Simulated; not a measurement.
# Re4Ga4Si4, r2SCAN: a self-consistent calculation at fixed positions

Program: an electronic-structure code (development build), plane waves with its own PAW datasets. The cell is strained, with displaced atoms. It was generated, and needn't be a real material.

## Input

Lengths are in Å, energies in eV and positions fractional. Keys for the starting density, mixing and convergence are left out.

```yaml
crystal:
  lattice:
    - [6.095669, 0.035812, 0.086304]
    - [0.017906, 3.074026, 0.048484]
    - [0.108805, 0.12225, 7.790022]
  atoms:
    - { symbol: Re, position: [0.374283, 0.740603, 0.727139] }
    - { symbol: Re, position: [0.867862, 0.761646, 0.730569] }
    - { symbol: Re, position: [0.124735, 0.233795, 0.269032] }
    - { symbol: Re, position: [0.626282, 0.246254, 0.269921] }
    - { symbol: Ga, position: [0.124797, 0.241551, 0.910134] }
    - { symbol: Ga, position: [0.62165, 0.253891, 0.91593] }
    - { symbol: Ga, position: [0.381264, 0.743397, 0.083482] }
    - { symbol: Ga, position: [0.879082, 0.759534, 0.084962] }
    - { symbol: Si, position: [0.36396, 0.75471, 0.420289] }
    - { symbol: Si, position: [0.871454, 0.76007, 0.413893] }
    - { symbol: Si, position: [0.127008, 0.253354, 0.58305] }
    - { symbol: Si, position: [0.627875, 0.244064, 0.581509] }
kpoints:
  mp_grid: { grid: [3, 6, 3], shift: [0.5, 0.0, 0.5] }
magnetization:
  spin_polarized: false
scf:
  occupations: { method: gaussian, width: 0.0439 }
  lower_state_search: "off"
hamiltonian:
  pseudopotentials: { kind: paw }
  xc: r2scan
basis:
  ecutwfc: 500
```

## Result

- Free energy: -61242.4695 eV per cell, -5103.5391 eV per atom (its zero depends on the PAW datasets)
- Energy extrapolated to zero smearing: -61242.4695 eV per cell
- Valence electrons: 128
- k-points at the start of the run: 28
- Spin: not polarised

Electrons near each atom are the smooth valence density's integral over a sphere (radii in Å: Re 1.40, Ga 1.40, Si 1.40). The spheres may overlap, only waves up to 11 Å⁻¹ are summed, and the values aren't ionic charges.

| Atom | Electrons |
|---|---|
| Re 1 | 14.35 |
| Re 2 | 14.32 |
| Re 3 | 14.33 |
| Re 4 | 14.30 |
| Ga 5 | 12.79 |
| Ga 6 | 12.82 |
| Ga 7 | 12.78 |
| Ga 8 | 12.81 |
| Si 9 | 4.48 |
| Si 10 | 4.49 |
| Si 11 | 4.46 |
| Si 12 | 4.50 |

Long-wave Fourier components of the smooth valence density, as its integral over the cell times exp(-iG·r), in electrons:

| h k l | d, Å | Re | Im |
|---|---|---|---|
| 0 0 1 | 7.785 | 23.3 | 0.29 |
| 1 0 0 | 6.094 | -0.45 | 0.33 |
| 1 0 1 | 4.865 | 0.01 | -0.09 |
| 1 0 -1 | 4.735 | -0.38 | 0.57 |
| 0 0 2 | 3.892 | -16.8 | -0.08 |
| 1 0 2 | 3.322 | -0.44 | 0.36 |
| 1 0 -2 | 3.240 | -0.79 | -0.60 |
| 0 1 0 | 3.073 | 1.82 | 0.00 |
| 2 0 0 | 3.047 | 0.35 | -0.07 |
| 0 1 1 | 2.889 | -11.4 | -0.90 |
| 2 0 1 | 2.864 | -9.68 | -1.02 |
| 0 1 -1 | 2.828 | 11.1 | 0.85 |
| 2 0 -1 | 2.811 | 12.6 | 0.97 |
| 1 1 0 | 2.756 | 1.96 | 0.32 |

This state isn't known to be the ground state.
